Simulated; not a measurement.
# Au4Tm3Si4, r2SCAN: a self-consistent calculation at fixed positions

Program: an electronic-structure code (development build), plane waves with its own PAW datasets. The cell is a known structure type with other elements put in, then strained and with its atoms displaced. It was generated, and needn't be a real material.

## Input

Lengths are in Å, energies in eV and positions fractional. Keys for the starting density, mixing and convergence are left out.

```yaml
crystal:
  lattice:
    - [-0.031516, 0.043854, 4.196855]
    - [6.993747, -3.424018, 2.009423]
    - [7.062351, 3.498648, -2.114661]
  atoms:
    - { symbol: Au, position: [0.688721, 0.972342, 0.378091] }
    - { symbol: Au, position: [0.289342, 0.021302, 0.629906] }
    - { symbol: Au, position: [0.302517, 0.370314, 0.974882] }
    - { symbol: Au, position: [0.693765, 0.627518, 0.023647] }
    - { symbol: Tm, position: [0.49565, 0.395761, 0.3717] }
    - { symbol: Tm, position: [0.493324, 0.641153, 0.61189] }
    - { symbol: Tm, position: [0.001868, 0.997336, 0.997048] }
    - { symbol: Si, position: [0.206991, 0.298402, 0.691926] }
    - { symbol: Si, position: [0.816952, 0.682316, 0.324333] }
    - { symbol: Si, position: [0.011204, 0.22873, 0.21944] }
    - { symbol: Si, position: [0.996235, 0.787533, 0.775603] }
kpoints:
  mp_grid: { grid: [5, 3, 3], shift: [0.0, 0.0, 0.5] }
magnetization:
  spin_polarized: false
scf:
  occupations: { method: fermi_dirac, width: 0.0179 }
  lower_state_search: standard
hamiltonian:
  pseudopotentials: { kind: paw }
  xc: r2scan
basis:
  ecutwfc: 500
```

## Result

- Free energy: -93982.4186 eV per cell, -8543.8562 eV per atom (its zero depends on the PAW datasets)
- Energy extrapolated to zero smearing: -93982.3826 eV per cell
- Valence electrons: 161
- k-points at the start of the run: 23
- Spin: not polarised

Electrons near each atom are the smooth valence density's integral over a sphere (radii in Å: Au 1.40, Tm 1.40, Si 1.40). The spheres may overlap, only waves up to 11 Å⁻¹ are summed, and the values aren't ionic charges.

| Atom | Electrons |
|---|---|
| Au 1 | 18.11 |
| Au 2 | 18.14 |
| Au 3 | 18.05 |
| Au 4 | 18.08 |
| Tm 5 | 20.96 |
| Tm 6 | 20.96 |
| Tm 7 | 20.82 |
| Si 8 | 3.45 |
| Si 9 | 3.45 |
| Si 10 | 3.54 |
| Si 11 | 3.60 |

Long-wave Fourier components of the smooth valence density, as its integral over the cell times exp(-iG·r), in electrons:

| h k l | d, Å | Re | Im |
|---|---|---|---|
| 0 1 1 | 7.027 | -16.5 | 0.76 |
| 0 0 1 | 6.268 | -1.24 | -0.27 |
| 0 1 0 | 6.214 | 0.10 | 4.09 |
| 1 0 -1 | 4.037 | 14.6 | -2.30 |
| 1 1 0 | 4.004 | 15.0 | -3.41 |
| 0 1 2 | 3.907 | 20.5 | 0.71 |
| 0 2 1 | 3.868 | 19.8 | -3.56 |
| 1 0 0 | 3.628 | -30.3 | -2.24 |
| 1 1 -1 | 3.561 | -29.0 | 3.04 |
| 0 2 2 | 3.514 | -28.7 | 5.40 |
| 0 1 -1 | 3.482 | 9.45 | -7.25 |
| 1 -1 -1 | 3.233 | 22.9 | -2.09 |
| 1 1 1 | 3.214 | 22.4 | 1.72 |
| 1 0 -2 | 3.200 | 21.9 | 2.25 |

This state isn't known to be the ground state.
